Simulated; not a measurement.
# Cl8Zn4, r2SCAN: a self-consistent calculation at fixed positions

Program: an electronic-structure code (development build), plane waves with its own PAW datasets. The cell is a slab in vacuum. It was generated, and needn't be a real material.

## Input

Lengths are in Å, energies in eV and positions fractional. Keys for the starting density, mixing and convergence are left out.

```yaml
crystal:
  lattice:
    - [6.128113, 0.0, 0.0]
    - [-0.052965, 6.472124, 0.0]
    - [0.0, 0.0, 23.02896455]
  atoms:
    - { symbol: Cl, position: [0.997413, 0.075023, 0.454201] }
    - { symbol: Cl, position: [0.481951, 0.906518, 0.37477968] }
    - { symbol: Cl, position: [0.500838, 0.402444, 0.62848704] }
    - { symbol: Cl, position: [0.990098, 0.59156, 0.53757381] }
    - { symbol: Zn, position: [0.375864, 0.092896, 0.62638299] }
    - { symbol: Zn, position: [0.864975, 0.917376, 0.54197365] }
    - { symbol: Zn, position: [0.873442, 0.395717, 0.46005256] }
    - { symbol: Zn, position: [0.362552, 0.57633, 0.37147187] }
    - { symbol: Cl, position: [0.015223, 0.059905, 0.6308996] }
    - { symbol: Cl, position: [0.48199, 0.905575, 0.54048878] }
    - { symbol: Cl, position: [0.504788, 0.400854, 0.45849488] }
    - { symbol: Cl, position: [0.996442, 0.582, 0.3691004] }
kpoints:
  mp_grid: { grid: [3, 3, 1], shift: [0.0, 0.5, 0.0] }
magnetization:
  spin_polarized: false
scf:
  occupations: { method: fermi_dirac }
  lower_state_search: "off"
hamiltonian:
  pseudopotentials: { kind: paw }
  xc: r2scan
efield:
  axis: 3
  dipole_correction: true
  amplitude: -0.045
basis:
  ecutwfc: 500
```

## Result

- Free energy: -21984.4836 eV per cell, -1832.0403 eV per atom (its zero depends on the PAW datasets)
- Energy extrapolated to zero smearing: -21984.4836 eV per cell
- Valence electrons: 104
- k-points at the start of the run: 5
- Spin: not polarised

Electrons near each atom are the smooth valence density's integral over a sphere (radii in Å: Cl 1.28, Zn 1.40). The spheres may overlap, only waves up to 11 Å⁻¹ are summed, and the values aren't ionic charges.

| Atom | Electrons |
|---|---|
| Cl 1 | 6.24 |
| Cl 2 | 6.18 |
| Cl 3 | 6.23 |
| Cl 4 | 6.26 |
| Zn 5 | 11.28 |
| Zn 6 | 11.18 |
| Zn 7 | 11.31 |
| Zn 8 | 11.09 |
| Cl 9 | 6.25 |
| Cl 10 | 6.20 |
| Cl 11 | 6.22 |
| Cl 12 | 6.22 |

Long-wave Fourier components of the smooth valence density, as its integral over the cell times exp(-iG·r), in electrons:

| h k l | d, Å | Re | Im |
|---|---|---|---|
| 0 0 1 | 23.029 | -85.4 | -0.26 |
| 0 0 2 | 11.514 | 41.4 | 0.43 |
| 0 0 3 | 7.676 | 1.68 | -0.47 |
| 0 1 0 | 6.472 | 1.11 | -1.12 |
| 0 1 1 | 6.231 | 9.11 | 18.9 |
| 0 1 -1 | 6.231 | -11.4 | -16.9 |
| 1 0 0 | 6.128 | 0.00 | -1.03 |
| 1 0 1 | 5.922 | -4.10 | -4.23 |
| 1 0 -1 | 5.922 | -3.09 | -2.62 |
| 0 0 4 | 5.757 | -21.7 | 0.35 |
| 0 1 2 | 5.642 | -9.39 | -27.2 |
| 0 1 -2 | 5.642 | 11.6 | 26.0 |
| 1 0 2 | 5.410 | 12.5 | 14.7 |
| 1 0 -2 | 5.410 | 11.3 | 12.4 |

This state isn't known to be the ground state.
